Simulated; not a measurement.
# MoO6CoSr2, PBE: a self-consistent calculation at fixed positions

Program: an electronic-structure code (development build), plane waves with its own PAW datasets. The cell is strained, with displaced atoms. It was generated, and needn't be a real material.

## Input

Lengths are in Å, energies in eV and positions fractional. Keys for the starting density, mixing and convergence are left out.

```yaml
crystal:
  lattice:
    - [-0.038223, 4.00251, 3.920805]
    - [3.928254, 0.009223, 3.87336]
    - [3.904688, 3.931498, 0.032789]
  atoms:
    - { symbol: Mo, position: [0.991019, 0.008172, 0.004556], spin: 2.0 }
    - { symbol: O, position: [0.75452, 0.24512, 0.248223], spin: 0.0 }
    - { symbol: O, position: [0.246981, 0.747945, 0.250963], spin: 0.0 }
    - { symbol: O, position: [0.254881, 0.757905, 0.752357], spin: 0.0 }
    - { symbol: O, position: [0.759068, 0.246171, 0.744362], spin: 0.0 }
    - { symbol: O, position: [0.261378, 0.248114, 0.736431], spin: 0.0 }
    - { symbol: O, position: [0.74223, 0.754102, 0.248639], spin: 0.0 }
    - { symbol: Co, position: [0.497106, 0.499857, 0.511066], spin: 3.0 }
    - { symbol: Sr, position: [0.254598, 0.261325, 0.240632], spin: 0.0 }
    - { symbol: Sr, position: [0.743497, 0.754494, 0.751004], spin: 0.0 }
kpoints:
  mp_grid: { grid: [4, 4, 4], shift: [0.0, 0.5, 0.5] }
magnetization:
  spin_polarized: true
scf:
  occupations: { method: fermi_dirac }
hamiltonian:
  pseudopotentials: { kind: paw }
  xc: pbe
basis:
  ecutwfc: 420
```

## Result

- Free energy: -20582.2787 eV per cell, -2058.2279 eV per atom (its zero depends on the PAW datasets)
- Energy extrapolated to zero smearing: -20582.2120 eV per cell
- Valence electrons: 87
- k-points at the start of the run: 32
- Spin: collinear
- Total spin moment of the cell: about 2.7 μB

Electrons near each atom are the smooth valence density's integral over a sphere (radii in Å: Mo 1.40, O 0.95, Co 1.39, Sr 1.40). The spheres may overlap, only waves up to 11 Å⁻¹ are summed, and the values aren't ionic charges. The spin moments are the program's own, from other spheres that don't overlap.

| Atom | Electrons | Spin moment, μB |
|---|---|---|
| Mo 1 | 13.52 | -0.08 |
| O 2 | 5.74 | 0.05 |
| O 3 | 5.70 | 0.06 |
| O 4 | 5.72 | 0.08 |
| O 5 | 5.73 | 0.07 |
| O 6 | 5.72 | 0.07 |
| O 7 | 5.73 | 0.06 |
| Co 8 | 17.30 | 2.27 |
| Sr 9 | 8.04 | 0.00 |
| Sr 10 | 8.04 | 0.00 |

Long-wave Fourier components of the smooth valence density, as the integral over the cell of the density times exp(-iG·r), in electrons:

| h k l | d, Å | Re | Im |
|---|---|---|---|
| 1 0 0 | 4.593 | -4.98 | 0.26 |
| 1 1 1 | 4.535 | -3.24 | 0.47 |
| 0 1 0 | 4.519 | -3.87 | -0.48 |
| 0 0 1 | 4.484 | -4.30 | 0.72 |
| 1 0 1 | 3.961 | 21.4 | -0.76 |
| 0 1 1 | 3.935 | 21.4 | -0.55 |
| 1 1 0 | 3.880 | 21.4 | 0.62 |
| 1 -1 0 | 2.814 | 18.9 | 1.92 |
| 2 1 1 | 2.801 | 18.8 | -0.97 |
| 1 1 2 | 2.770 | 18.5 | -0.96 |
| 1 0 -1 | 2.768 | 18.6 | 1.93 |
| 1 2 1 | 2.758 | 18.6 | -1.15 |
| 0 1 -1 | 2.744 | 18.4 | 0.42 |
| 2 0 1 | 2.408 | -6.12 | 0.88 |

This state isn't known to be the ground state.
